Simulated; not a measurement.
# Eu2Ir2Sb8, PBE: a self-consistent calculation at fixed positions

Program: an electronic-structure code (development build), plane waves with its own PAW datasets. The cell is a known structure type with other elements put in, then strained and with its atoms displaced. It was generated, and needn't be a real material.

## Input

Lengths are in Å, energies in eV and positions fractional. Keys for the starting density, mixing and convergence are left out.

```yaml
crystal:
  lattice:
    - [4.627089, -0.044971, -0.095316]
    - [2.397628, -8.269028, 0.053116]
    - [0.152643, 0.086314, -7.615292]
  atoms:
    - { symbol: Eu, position: [0.415405, 0.249303, 0.761177] }
    - { symbol: Eu, position: [0.589723, 0.745805, 0.271704] }
    - { symbol: Ir, position: [0.741654, 0.548868, 0.718069] }
    - { symbol: Ir, position: [0.282282, 0.438909, 0.266368] }
    - { symbol: Sb, position: [0.229766, 0.609151, 0.962145] }
    - { symbol: Sb, position: [0.799509, 0.373866, 0.44575] }
    - { symbol: Sb, position: [0.825894, 0.357606, 0.053653] }
    - { symbol: Sb, position: [0.215744, 0.593288, 0.534135] }
    - { symbol: Sb, position: [0.60442, 0.873595, 0.749408] }
    - { symbol: Sb, position: [0.417639, 0.143761, 0.253099] }
    - { symbol: Sb, position: [0.961118, 0.999945, 0.003024] }
    - { symbol: Sb, position: [0.029099, 0.007453, 0.511997] }
kpoints:
  mp_grid: { grid: [4, 3, 3], shift: [0.0, 0.0, 0.5] }
magnetization:
  spin_polarized: false
scf:
  occupations: { method: fermi_dirac }
  lower_state_search: "off"
hamiltonian:
  pseudopotentials: { kind: paw }
  xc: pbe
basis:
  ecutwfc: 420
```

## Result

- Free energy: -93267.6163 eV per cell, -7772.3014 eV per atom (its zero depends on the PAW datasets)
- Energy extrapolated to zero smearing: -93266.7012 eV per cell
- Valence electrons: 188
- k-points at the start of the run: 19
- Spin: not polarised

Electrons near each atom are the smooth valence density's integral over a sphere (radii in Å: Eu 1.40, Ir 1.40, Sb 1.40). The spheres may overlap, only waves up to 11 Å⁻¹ are summed, and the values aren't ionic charges.

| Atom | Electrons |
|---|---|
| Eu 1 | 14.78 |
| Eu 2 | 14.75 |
| Ir 3 | 16.06 |
| Ir 4 | 16.38 |
| Sb 5 | 13.14 |
| Sb 6 | 13.38 |
| Sb 7 | 13.16 |
| Sb 8 | 13.46 |
| Sb 9 | 13.12 |
| Sb 10 | 13.25 |
| Sb 11 | 13.08 |
| Sb 12 | 13.07 |

Long-wave Fourier components of the smooth valence density, as its integral over the cell times exp(-iG·r), in electrons:

| h k l | d, Å | Re | Im |
|---|---|---|---|
| 0 1 0 | 8.244 | -24.7 | -6.96 |
| 0 0 1 | 7.609 | -6.04 | -2.24 |
| 0 1 -1 | 5.660 | 16.0 | -5.35 |
| 0 1 1 | 5.525 | -4.53 | 0.66 |
| 1 1 0 | 4.476 | 2.00 | 2.89 |
| 1 0 0 | 4.428 | -8.85 | 1.09 |
| 0 2 0 | 4.122 | 18.6 | 0.79 |
| 1 1 1 | 3.915 | 1.36 | 5.05 |
| 1 0 1 | 3.906 | -10.6 | 2.45 |
| 0 0 2 | 3.804 | -10.4 | 1.38 |
| 1 1 -1 | 3.803 | 3.73 | 8.76 |
| 1 0 -1 | 3.753 | 13.7 | 0.33 |
| 0 2 -1 | 3.661 | -11.0 | -4.82 |
| 0 2 1 | 3.588 | -0.63 | 6.68 |

This state isn't known to be the ground state.
